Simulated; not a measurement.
# Sr3Fe6As6, r2SCAN: a self-consistent calculation at fixed positions

Program: an electronic-structure code (development build), plane waves with its own PAW datasets. The cell is a slab in vacuum. It was generated, and needn't be a real material.

## Input

Lengths are in Å, energies in eV and positions fractional. Keys for the starting density, mixing and convergence are left out.

```yaml
crystal:
  lattice:
    - [3.893555, 0.0, 0.0]
    - [1.910726, -6.48888, 0.0]
    - [0.0, 0.0, 27.03776462]
  atoms:
    - { symbol: Sr, position: [0.02038, 0.022834, 0.3143751] }
    - { symbol: Sr, position: [0.929824, 0.173613, 0.45141592] }
    - { symbol: Sr, position: [0.780429, 0.3856, 0.5825252] }
    - { symbol: Fe, position: [0.171382, 0.678272, 0.42220599] }
    - { symbol: Fe, position: [0.129685, 0.807792, 0.55027145] }
    - { symbol: Fe, position: [0.04931, 0.973714, 0.6856249] }
    - { symbol: Fe, position: [0.711436, 0.572981, 0.34136735] }
    - { symbol: Fe, position: [0.627668, 0.749224, 0.48238105] }
    - { symbol: Fe, position: [0.543508, 0.910013, 0.62296985] }
    - { symbol: As, position: [0.340735, 0.335735, 0.3704065] }
    - { symbol: As, position: [0.220274, 0.539026, 0.49384947] }
    - { symbol: As, position: [0.188698, 0.716227, 0.63908364] }
    - { symbol: As, position: [0.565799, 0.866815, 0.40825595] }
    - { symbol: As, position: [0.502642, 0.98759, 0.53919689] }
    - { symbol: As, position: [0.425929, 0.18825, 0.67381002] }
kpoints:
  mp_grid: { grid: [5, 3, 1], shift: [0.5, 0.5, 0.0] }
magnetization:
  spin_polarized: false
scf:
  occupations: { method: gaussian, width: 0.0178 }
  lower_state_search: "off"
hamiltonian:
  pseudopotentials: { kind: paw }
  xc: r2scan
efield:
  axis: 3
  dipole_correction: true
basis:
  ecutwfc: 500
```

## Result

- Free energy: -66765.6270 eV per cell, -4451.0418 eV per atom (its zero depends on the PAW datasets)
- Energy extrapolated to zero smearing: -66765.6246 eV per cell
- Valence electrons: 216
- k-points at the start of the run: 8
- Spin: not polarised

Electrons near each atom are the smooth valence density's integral over a sphere (radii in Å: Sr 1.40, Fe 1.40, As 1.40). The spheres may overlap, only waves up to 11 Å⁻¹ are summed, and the values aren't ionic charges.

| Atom | Electrons |
|---|---|
| Sr 1 | 7.98 |
| Sr 2 | 8.10 |
| Sr 3 | 8.01 |
| Fe 4 | 16.14 |
| Fe 5 | 16.12 |
| Fe 6 | 15.87 |
| Fe 7 | 15.21 |
| Fe 8 | 16.43 |
| Fe 9 | 16.15 |
| As 10 | 14.10 |
| As 11 | 14.63 |
| As 12 | 14.60 |
| As 13 | 14.60 |
| As 14 | 14.71 |
| As 15 | 14.19 |

Long-wave Fourier components of the smooth valence density, as its integral over the cell times exp(-iG·r), in electrons:

| h k l | d, Å | Re | Im |
|---|---|---|---|
| 0 0 1 | 27.038 | -162 | 9.73 |
| 0 0 2 | 13.519 | 47.6 | -5.51 |
| 0 0 3 | 9.013 | 32.7 | -9.52 |
| 0 0 4 | 6.759 | -33.9 | 18.2 |
| 0 1 0 | 6.489 | 22.7 | 48.8 |
| 0 1 1 | 6.310 | -12.7 | -12.5 |
| 0 1 -1 | 6.310 | -10.2 | -78.1 |
| 0 1 2 | 5.850 | -4.84 | -3.04 |
| 0 1 -2 | 5.850 | -11.6 | 72.1 |
| 0 0 5 | 5.408 | -8.91 | -9.53 |
| 0 1 3 | 5.266 | 9.63 | -3.51 |
| 0 1 -3 | 5.266 | 16.2 | -32.0 |
| 0 1 4 | 4.681 | -3.71 | 11.7 |
| 0 1 -4 | 4.681 | 1.80 | -10.0 |

This state isn't known to be the ground state.
